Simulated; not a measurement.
# Sb3CuHf2, PBE: a self-consistent calculation at fixed positions

Program: an electronic-structure code (development build), plane waves with its own PAW datasets. The cell is a slab in vacuum. It was generated, and needn't be a real material.

## Input

Lengths are in Å, energies in eV and positions fractional. Keys for the starting density, mixing and convergence are left out.

```yaml
crystal:
  lattice:
    - [3.997164, 0.0, 0.0]
    - [-0.037491, -9.67022, 0.0]
    - [0.0, 0.0, 11.7391]
  atoms:
    - { symbol: Sb, position: [0.489295, 0.15526, 0.275808] }
    - { symbol: Cu, position: [0.997868, 0.069831, 0.120148] }
    - { symbol: Hf, position: [0.991166, 0.755946, 0.049725] }
    - { symbol: Hf, position: [0.486643, 0.289899, 0.033537] }
    - { symbol: Sb, position: [0.970877, 0.472994, 0.161932] }
    - { symbol: Sb, position: [0.492007, 0.74745, 0.237645] }
kpoints:
  mp_grid: { grid: [5, 2, 1], shift: [0.0, 0.5, 0.0] }
magnetization:
  spin_polarized: false
scf:
  occupations: { method: fermi_dirac }
  lower_state_search: "off"
hamiltonian:
  pseudopotentials: { kind: paw }
  xc: pbe
basis:
  ecutwfc: 420
```

## Result

- Free energy: -57514.8485 eV per cell, -9585.8081 eV per atom (its zero depends on the PAW datasets)
- Energy extrapolated to zero smearing: -57514.7286 eV per cell
- Valence electrons: 116
- k-points at the start of the run: 5
- Spin: not polarised

Electrons near each atom are the smooth valence density's integral over a sphere (radii in Å: Sb 1.40, Cu 1.40, Hf 1.40). The spheres may overlap, only waves up to 11 Å⁻¹ are summed, and the values aren't ionic charges.

| Atom | Electrons |
|---|---|
| Sb 1 | 12.88 |
| Cu 2 | 18.17 |
| Hf 3 | 23.67 |
| Hf 4 | 23.62 |
| Sb 5 | 13.02 |
| Sb 6 | 12.97 |

Long-wave Fourier components of the smooth valence density, as its integral over the cell times exp(-iG·r), in electrons:

| h k l | d, Å | Re | Im |
|---|---|---|---|
| 0 0 1 | 11.739 | 68.3 | -66.6 |
| 0 1 0 | 9.670 | 5.33 | -7.05 |
| 0 1 1 | 7.464 | -3.54 | -10.0 |
| 0 1 -1 | 7.464 | 0.99 | 2.23 |
| 0 0 2 | 5.870 | 10.1 | -50.0 |
| 0 1 2 | 5.018 | -4.16 | -4.43 |
| 0 1 -2 | 5.018 | -4.33 | -2.91 |
| 0 2 0 | 4.835 | -34.6 | -8.60 |
| 0 2 1 | 4.471 | -38.3 | 15.3 |
| 0 2 -1 | 4.471 | -10.9 | -4.03 |
| 1 0 0 | 3.997 | 5.41 | 0.37 |
| 0 0 3 | 3.913 | 9.28 | -22.0 |
| 1 0 1 | 3.784 | 18.0 | -0.18 |
| 1 0 -1 | 3.784 | 16.9 | 1.54 |

This state isn't known to be the ground state.
